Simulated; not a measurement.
# Bi4S4Br4, PBE: a self-consistent calculation at fixed positions

Program: an electronic-structure code (development build), plane waves with its own PAW datasets. The cell is a slab in vacuum. It was generated, and needn't be a real material.

## Input

Lengths are in Å, energies in eV and positions fractional. Keys for the starting density, mixing and convergence are left out.

```yaml
crystal:
  lattice:
    - [8.025897, 0.0, 0.0]
    - [0.148721, -4.1936, 0.0]
    - [0.0, 0.0, 25.58815676]
  atoms:
    - { symbol: Bi, position: [0.149397, 0.218445, 0.66317474] }
    - { symbol: Bi, position: [0.921227, 0.714133, 0.54958707] }
    - { symbol: Bi, position: [0.632822, 0.22939, 0.33728287] }
    - { symbol: Bi, position: [0.367674, 0.704227, 0.46032433] }
    - { symbol: S, position: [0.84213, 0.204684, 0.61549209] }
    - { symbol: S, position: [0.225185, 0.751376, 0.58435092] }
    - { symbol: S, position: [0.29914, 0.256506, 0.38799893] }
    - { symbol: S, position: [0.72263, 0.729734, 0.41957657] }
    - { symbol: Br, position: [0.491149, 0.2053, 0.53168006] }
    - { symbol: Br, position: [0.53735, 0.71243, 0.66781507] }
    - { symbol: Br, position: [0.003546, 0.220505, 0.47731612] }
    - { symbol: Br, position: [0.993174, 0.703723, 0.33218493] }
kpoints:
  mp_grid: { grid: [3, 4, 1], shift: [0.5, 0.0, 0.0] }
magnetization:
  spin_polarized: false
scf:
  occupations: { method: fermi_dirac }
hamiltonian:
  pseudopotentials: { kind: paw }
  xc: pbe
efield:
  axis: 3
  dipole_correction: true
basis:
  ecutwfc: 420
```

## Result

- Free energy: -64328.3009 eV per cell, -5360.6917 eV per atom (its zero depends on the PAW datasets)
- Energy extrapolated to zero smearing: -64328.2530 eV per cell
- Valence electrons: 112
- k-points at the start of the run: 7
- Spin: not polarised

Electrons near each atom are the smooth valence density's integral over a sphere (radii in Å: Bi 1.40, S 1.32, Br 1.40). The spheres may overlap, only waves up to 11 Å⁻¹ are summed, and the values aren't ionic charges.

| Atom | Electrons |
|---|---|
| Bi 1 | 12.52 |
| Bi 2 | 12.68 |
| Bi 3 | 12.47 |
| Bi 4 | 12.56 |
| S 5 | 5.16 |
| S 6 | 5.10 |
| S 7 | 5.09 |
| S 8 | 4.95 |
| Br 9 | 6.02 |
| Br 10 | 5.92 |
| Br 11 | 6.05 |
| Br 12 | 5.92 |

Long-wave Fourier components of the smooth valence density, as its integral over the cell times exp(-iG·r), in electrons:

| h k l | d, Å | Re | Im |
|---|---|---|---|
| 0 0 1 | 25.588 | -83.6 | 1.52 |
| 0 0 2 | 12.794 | 24.2 | -2.35 |
| 0 0 3 | 8.529 | 16.6 | 2.28 |
| 1 0 0 | 8.021 | 3.00 | -3.73 |
| 1 0 1 | 7.654 | 8.04 | 14.7 |
| 1 0 -1 | 7.654 | -13.7 | -6.67 |
| 1 0 2 | 6.796 | -6.01 | -20.9 |
| 1 0 -2 | 6.796 | 10.2 | 12.3 |
| 0 0 4 | 6.397 | -15.0 | -1.59 |
| 1 0 3 | 5.843 | -7.73 | 19.3 |
| 1 0 -3 | 5.843 | 6.11 | -11.6 |
| 0 0 5 | 5.118 | -9.15 | 0.70 |
| 1 0 4 | 5.001 | 19.1 | -12.1 |
| 1 0 -4 | 5.001 | -20.8 | 6.81 |

This state isn't known to be the ground state.
